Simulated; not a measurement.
# Li2Rb4P2F8, revPBE: a self-consistent calculation at fixed positions

Program: an electronic-structure code (development build), plane waves with its own PAW datasets. The cell is a known structure type with other elements put in, at an estimated volume. It was generated, and needn't be a real material.

## Input

Lengths are in Å, energies in eV and positions fractional. Keys for the starting density, mixing and convergence are left out.

```yaml
crystal:
  lattice:
    - [5.77032, 0.0, 0.0]
    - [2.88516, -5.82316, 0.0]
    - [0.0, 0.0, -7.945477]
  atoms:
    - { symbol: Li, position: [0.7056, 0.5888, 0.9726] }
    - { symbol: Li, position: [0.2944, 0.4112, 0.4726] }
    - { symbol: Rb, position: [0.1061, 0.7878, 0.20742] }
    - { symbol: Rb, position: [0.8939, 0.2122, 0.70742] }
    - { symbol: Rb, position: [0.43594, 0.12812, 0.05767] }
    - { symbol: Rb, position: [0.56406, 0.87188, 0.55767] }
    - { symbol: P, position: [0.1931, 0.6138, 0.7609] }
    - { symbol: P, position: [0.8069, 0.3862, 0.2609] }
    - { symbol: F, position: [0.1344, 0.7312, 0.5803] }
    - { symbol: F, position: [0.8656, 0.2688, 0.0803] }
    - { symbol: F, position: [0.3281, 0.3438, 0.7289] }
    - { symbol: F, position: [0.6719, 0.6562, 0.2289] }
    - { symbol: F, position: [0.3799, 0.6866, 0.8606] }
    - { symbol: F, position: [0.6201, 0.3134, 0.3606] }
    - { symbol: F, position: [0.9335, 0.6866, 0.8606] }
    - { symbol: F, position: [0.0665, 0.3134, 0.3606] }
kpoints:
  mp_grid: { grid: [4, 3, 3], shift: [0.0, 0.5, 0.5] }
magnetization:
  spin_polarized: false
scf:
  occupations: { method: gaussian, width: 0.1567 }
  lower_state_search: "off"
hamiltonian:
  pseudopotentials: { kind: paw }
  xc: revpbe
basis:
  ecutwfc: 420
```

## Result

- Free energy: -21481.3988 eV per cell, -1342.5874 eV per atom (its zero depends on the PAW datasets)
- Energy extrapolated to zero smearing: -21481.3629 eV per cell
- Valence electrons: 108
- k-points at the start of the run: 14
- Spin: not polarised

Electrons near each atom are the smooth valence density's integral over a sphere (radii in Å: Li 1.40, Rb 1.40, P 1.39, F 0.96). The spheres may overlap, only waves up to 11 Å⁻¹ are summed, and the values aren't ionic charges.

| Atom | Electrons |
|---|---|
| Li 1 | 3.38 |
| Li 2 | 3.38 |
| Rb 3 | 7.53 |
| Rb 4 | 7.53 |
| Rb 5 | 7.53 |
| Rb 6 | 7.53 |
| P 7 | 9.51 |
| P 8 | 9.51 |
| F 9 | 6.87 |
| F 10 | 6.87 |
| F 11 | 6.86 |
| F 12 | 6.86 |
| F 13 | 6.88 |
| F 14 | 6.88 |
| F 15 | 6.88 |
| F 16 | 6.88 |

Long-wave Fourier components of the smooth valence density, as its integral over the cell times exp(-iG·r), in electrons:

| h k l | d, Å | Re | Im |
|---|---|---|---|
| 0 1 0 | 5.823 | -15.7 | 0.00 |
| 1 0 0 | 5.170 | 4.08 | 0.00 |
| 1 1 0 | 5.170 | 4.08 | 0.00 |
| 0 1 1 | 4.697 | -9.43 | 2.72 |
| 0 1 -1 | 4.697 | 9.43 | 2.72 |
| 1 0 1 | 4.334 | 13.7 | 4.64 |
| 1 0 -1 | 4.334 | -13.7 | 4.64 |
| 1 1 1 | 4.334 | -13.7 | -4.64 |
| 1 1 -1 | 4.334 | 13.7 | -4.64 |
| 0 0 2 | 3.973 | -11.7 | -0.74 |
| 0 1 2 | 3.282 | 9.49 | -12.3 |
| 0 1 -2 | 3.282 | 9.49 | 12.3 |
| 1 2 0 | 3.221 | -8.99 | 0.00 |
| 1 -1 0 | 3.221 | -8.98 | 0.00 |

This state isn't known to be the ground state.
